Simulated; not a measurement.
# Cu2W2N8, r2SCAN: a self-consistent calculation at fixed positions

Program: an electronic-structure code (development build), plane waves with its own PAW datasets. The cell is a known structure type with other elements put in, at an estimated volume. It was generated, and needn't be a real material.

## Input

Lengths are in Å, energies in eV and positions fractional. Keys for the starting density, mixing and convergence are left out.

```yaml
crystal:
  lattice:
    - [4.65572961, 0.0, 0.0]
    - [0.53697111, 5.76649384, 0.0]
    - [-0.12642037, -0.1031818, 4.89184127]
  atoms:
    - { symbol: Cu, position: [0.4977, 0.6621, 0.2458] }
    - { symbol: Cu, position: [0.5023, 0.3379, 0.7542] }
    - { symbol: W, position: [0.01607, 0.1769, 0.25208] }
    - { symbol: W, position: [0.98393, 0.8231, 0.74792] }
    - { symbol: "N", position: [0.2526, 0.358, 0.4232] }
    - { symbol: "N", position: [0.7474, 0.642, 0.5768] }
    - { symbol: "N", position: [0.2178, 0.888, 0.4306] }
    - { symbol: "N", position: [0.7822, 0.112, 0.5694] }
    - { symbol: "N", position: [0.7388, 0.387, 0.0941] }
    - { symbol: "N", position: [0.2612, 0.613, 0.9059] }
    - { symbol: "N", position: [0.7763, 0.904, 0.0613] }
    - { symbol: "N", position: [0.2237, 0.096, 0.9387] }
kpoints:
  mp_grid: { grid: [4, 3, 4], shift: [0.5, 0.0, 0.0] }
magnetization:
  spin_polarized: false
scf:
  occupations: { method: fermi_dirac }
  lower_state_search: "off"
hamiltonian:
  pseudopotentials: { kind: paw }
  xc: r2scan
basis:
  ecutwfc: 500
```

## Result

- Free energy: -37123.0356 eV per cell, -3093.5863 eV per atom (its zero depends on the PAW datasets)
- Energy extrapolated to zero smearing: -37122.8897 eV per cell
- Valence electrons: 106
- k-points at the start of the run: 24
- Spin: not polarised

Electrons near each atom are the smooth valence density's integral over a sphere (radii in Å: Cu 1.40, W 1.40, N 1.02). The spheres may overlap, only waves up to 11 Å⁻¹ are summed, and the values aren't ionic charges.

| Atom | Electrons |
|---|---|
| Cu 1 | 19.01 |
| Cu 2 | 19.01 |
| W 3 | 13.86 |
| W 4 | 13.86 |
| N 5 | 4.92 |
| N 6 | 4.92 |
| N 7 | 4.85 |
| N 8 | 4.85 |
| N 9 | 4.85 |
| N 10 | 4.85 |
| N 11 | 4.83 |
| N 12 | 4.83 |

Long-wave Fourier components of the smooth valence density, as its integral over the cell times exp(-iG·r), in electrons:

| h k l | d, Å | Re | Im |
|---|---|---|---|
| 0 1 0 | 5.765 | -6.35 | 0.00 |
| 0 0 1 | 4.892 | 0.30 | 0.00 |
| 1 0 0 | 4.634 | -10.5 | 0.00 |
| 1 1 0 | 3.787 | 25.4 | 0.00 |
| 0 1 -1 | 3.769 | -9.37 | 0.00 |
| 0 1 1 | 3.692 | 8.36 | 0.00 |
| 1 -1 0 | 3.460 | 27.4 | 0.00 |
| 1 0 -1 | 3.405 | 0.20 | 0.00 |
| 1 0 1 | 3.325 | -3.26 | 0.00 |
| 1 1 -1 | 3.044 | 39.7 | 0.00 |
| 1 1 1 | 2.947 | -36.1 | 0.00 |
| 0 2 0 | 2.883 | -18.2 | 0.00 |
| 1 -1 -1 | 2.831 | -34.3 | 0.00 |
| 1 -1 1 | 2.818 | 33.3 | 0.00 |

This state isn't known to be the ground state.
